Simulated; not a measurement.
# Sr4Zn4As6, PBEsol: a self-consistent calculation at fixed positions

Program: an electronic-structure code (development build), plane waves with its own PAW datasets. The cell is strained, with displaced atoms. It was generated, and needn't be a real material.

## Input

Lengths are in Å, energies in eV and positions fractional. Keys for the starting density, mixing and convergence are left out.

```yaml
crystal:
  lattice:
    - [-0.018579, 4.307203, 0.097197]
    - [7.970782, -2.188826, 0.05234]
    - [-1.144248, 1.938972, -9.891611]
  atoms:
    - { symbol: Sr, position: [0.278808, 0.871658, 0.332824] }
    - { symbol: Sr, position: [0.740157, 0.136831, 0.664437] }
    - { symbol: Sr, position: [0.390655, 0.733784, 0.951543] }
    - { symbol: Sr, position: [0.621703, 0.256456, 0.036396] }
    - { symbol: Zn, position: [0.046254, 0.762362, 0.680278] }
    - { symbol: Zn, position: [0.961217, 0.24811, 0.31574] }
    - { symbol: Zn, position: [0.407679, 0.46689, 0.648198] }
    - { symbol: Zn, position: [0.583781, 0.518646, 0.346922] }
    - { symbol: As, position: [0.074806, 0.024102, 0.879894] }
    - { symbol: As, position: [0.920773, 0.971205, 0.122847] }
    - { symbol: As, position: [0.129917, 0.497142, 0.206083] }
    - { symbol: As, position: [0.857146, 0.509018, 0.804483] }
    - { symbol: As, position: [0.376008, 0.242175, 0.460651] }
    - { symbol: As, position: [0.611096, 0.763869, 0.544935] }
kpoints:
  mp_grid: { grid: [5, 3, 2], shift: [0.0, 0.5, 0.0] }
magnetization:
  spin_polarized: false
scf:
  occupations: { method: fermi_dirac }
  lower_state_search: "off"
hamiltonian:
  pseudopotentials: { kind: paw }
  xc: pbesol
basis:
  ecutwfc: 420
```

## Result

- Free energy: -55981.1749 eV per cell, -3998.6553 eV per atom (its zero depends on the PAW datasets)
- Energy extrapolated to zero smearing: -55981.1576 eV per cell
- Valence electrons: 178
- k-points at the start of the run: 16
- Spin: not polarised

Electrons near each atom are the smooth valence density's integral over a sphere (radii in Å: Sr 1.40, Zn 1.40, As 1.40). The spheres may overlap, only waves up to 11 Å⁻¹ are summed, and the values aren't ionic charges.

| Atom | Electrons |
|---|---|
| Sr 1 | 8.07 |
| Sr 2 | 8.07 |
| Sr 3 | 8.06 |
| Sr 4 | 8.06 |
| Zn 5 | 11.28 |
| Zn 6 | 11.30 |
| Zn 7 | 11.24 |
| Zn 8 | 11.25 |
| As 9 | 14.09 |
| As 10 | 14.07 |
| As 11 | 14.20 |
| As 12 | 14.16 |
| As 13 | 14.22 |
| As 14 | 14.16 |

Long-wave Fourier components of the smooth valence density, as its integral over the cell times exp(-iG·r), in electrons:

| h k l | d, Å | Re | Im |
|---|---|---|---|
| 0 0 1 | 9.918 | -12.8 | 0.29 |
| 0 1 0 | 7.898 | -9.29 | -0.46 |
| 0 1 -1 | 6.598 | 30.9 | 0.23 |
| 0 1 1 | 5.830 | -0.89 | 1.81 |
| 0 0 2 | 4.959 | -12.5 | 0.88 |
| 0 1 -2 | 4.461 | 10.5 | 1.29 |
| 1 0 0 | 4.114 | 10.5 | -0.20 |
| 1 -1 0 | 4.087 | 18.3 | 0.47 |
| 1 -1 1 | 4.070 | 7.02 | 0.15 |
| 1 0 1 | 3.990 | 21.3 | 1.60 |
| 0 1 2 | 3.979 | 35.1 | -2.86 |
| 0 2 0 | 3.949 | 8.34 | 2.85 |
| 0 2 -1 | 3.840 | 21.5 | -0.93 |
| 1 0 -1 | 3.634 | 37.9 | 3.39 |

This state isn't known to be the ground state.
